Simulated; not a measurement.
# BrSb, r2SCAN: a self-consistent calculation at fixed positions

Program: an electronic-structure code (development build), plane waves with its own PAW datasets. The cell is a known structure type with other elements put in, at an estimated volume. It was generated, and needn't be a real material.

## Input

Lengths are in Å, energies in eV and positions fractional. Keys for the starting density, mixing and convergence are left out.

```yaml
crystal:
  lattice:
    - [0.0, 3.164481, 3.164481]
    - [3.164481, 0.0, 3.164481]
    - [3.164481, 3.164481, 0.0]
  atoms:
    - { symbol: Br, position: [0.0, 0.0, 0.0] }
    - { symbol: Sb, position: [0.5, 0.5, 0.5] }
kpoints:
  mp_grid: { grid: [5, 5, 5], shift: [0.0, 0.0, 0.0] }
magnetization:
  spin_polarized: false
scf:
  occupations: { method: fermi_dirac }
  lower_state_search: "off"
hamiltonian:
  pseudopotentials: { kind: paw }
  xc: r2scan
basis:
  ecutwfc: 500
```

## Result

- Free energy: -9291.0753 eV per cell, -4645.5377 eV per atom (its zero depends on the PAW datasets)
- Energy extrapolated to zero smearing: -9291.0396 eV per cell
- Valence electrons: 22
- k-points at the start of the run: 10
- Spin: not polarised

Electrons near each atom are the smooth valence density's integral over a sphere (radii in Å: Br 1.40, Sb 1.40). The spheres may overlap, only waves up to 11 Å⁻¹ are summed, and the values aren't ionic charges.

| Atom | Electrons |
|---|---|
| Br 1 | 5.97 |
| Sb 2 | 12.81 |

Long-wave Fourier components of the smooth valence density, as its integral over the cell times exp(-iG·r), in electrons:

| h k l | d, Å | Re | Im |
|---|---|---|---|
| 0 1 0 | 3.654 | -6.36 | 0.00 |
| 1 0 0 | 3.654 | -6.36 | 0.00 |
| 0 0 1 | 3.654 | -6.36 | 0.00 |
| 1 1 1 | 3.654 | -6.36 | 0.00 |
| 1 1 0 | 3.164 | 12.3 | 0.00 |
| 0 1 1 | 3.164 | 12.3 | 0.00 |
| 1 0 1 | 3.164 | 12.3 | 0.00 |
| 1 -1 0 | 2.238 | 7.93 | 0.00 |
| 0 1 -1 | 2.238 | 7.93 | 0.00 |
| 1 0 -1 | 2.238 | 7.93 | 0.00 |
| 1 2 1 | 2.238 | 7.93 | 0.00 |
| 2 1 1 | 2.238 | 7.93 | 0.00 |
| 1 1 2 | 2.238 | 7.93 | 0.00 |
| 1 2 0 | 1.908 | -5.00 | 0.00 |

This state isn't known to be the ground state.
